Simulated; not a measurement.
# ErMg, PBE: a self-consistent calculation at fixed positions

Program: an electronic-structure code (development build), plane waves with its own PAW datasets. The cell is strained, with displaced atoms. It was generated, and needn't be a real material.

## Input

Lengths are in Å, energies in eV and positions fractional. Keys for the starting density, mixing and convergence are left out.

```yaml
crystal:
  lattice:
    - [3.667786, -0.002409, 0.003524]
    - [-0.002409, 3.59005, -0.03082]
    - [0.003524, -0.03082, 3.708558]
  atoms:
    - { symbol: Er, position: [0.997288, 0.067058, 0.040753] }
    - { symbol: Mg, position: [0.567571, 0.488584, 0.502243] }
kpoints:
  mp_grid: { grid: [5, 5, 5], shift: [0.0, 0.0, 0.0] }
magnetization:
  spin_polarized: false
scf:
  occupations: { method: fermi_dirac }
  lower_state_search: "off"
hamiltonian:
  pseudopotentials: { kind: paw }
  xc: pbe
basis:
  ecutwfc: 420
```

## Result

- Free energy: -14009.6316 eV per cell, -7004.8158 eV per atom (its zero depends on the PAW datasets)
- Energy extrapolated to zero smearing: -14009.3603 eV per cell
- Valence electrons: 32
- k-points at the start of the run: 63
- Spin: not polarised

Electrons near each atom are the smooth valence density's integral over a sphere (radii in Å: Er 1.40, Mg 1.40). The spheres may overlap, only waves up to 11 Å⁻¹ are summed, and the values aren't ionic charges.

| Atom | Electrons |
|---|---|
| Er 1 | 20.08 |
| Mg 2 | 9.09 |

Long-wave Fourier components of the smooth valence density, as the integral over the cell of the density times exp(-iG·r), in electrons:

| h k l | d, Å | Re | Im |
|---|---|---|---|
| 0 0 1 | 3.708 | 8.05 | -4.05 |
| 1 0 0 | 3.668 | 9.22 | 3.49 |
| 0 1 0 | 3.590 | 7.03 | -7.16 |
| 1 0 1 | 2.610 | 18.8 | -5.93 |
| 1 0 -1 | 2.605 | 18.7 | 0.92 |
| 0 1 -1 | 2.601 | 19.6 | -1.60 |
| 1 -1 0 | 2.567 | 17.6 | 2.41 |
| 1 1 0 | 2.564 | 18.1 | -7.40 |
| 0 1 1 | 2.558 | 16.7 | -7.77 |
| 1 -1 1 | 2.124 | 5.72 | 4.90 |
| 1 1 -1 | 2.119 | 5.34 | 0.34 |
| 1 1 1 | 2.098 | 3.14 | -4.59 |
| 1 -1 -1 | 2.098 | 3.19 | 9.72 |
| 0 0 2 | 1.854 | 13.7 | -4.77 |

This state isn't known to be the ground state. Spin polarisation was switched off, and a magnetic state may lie much lower.
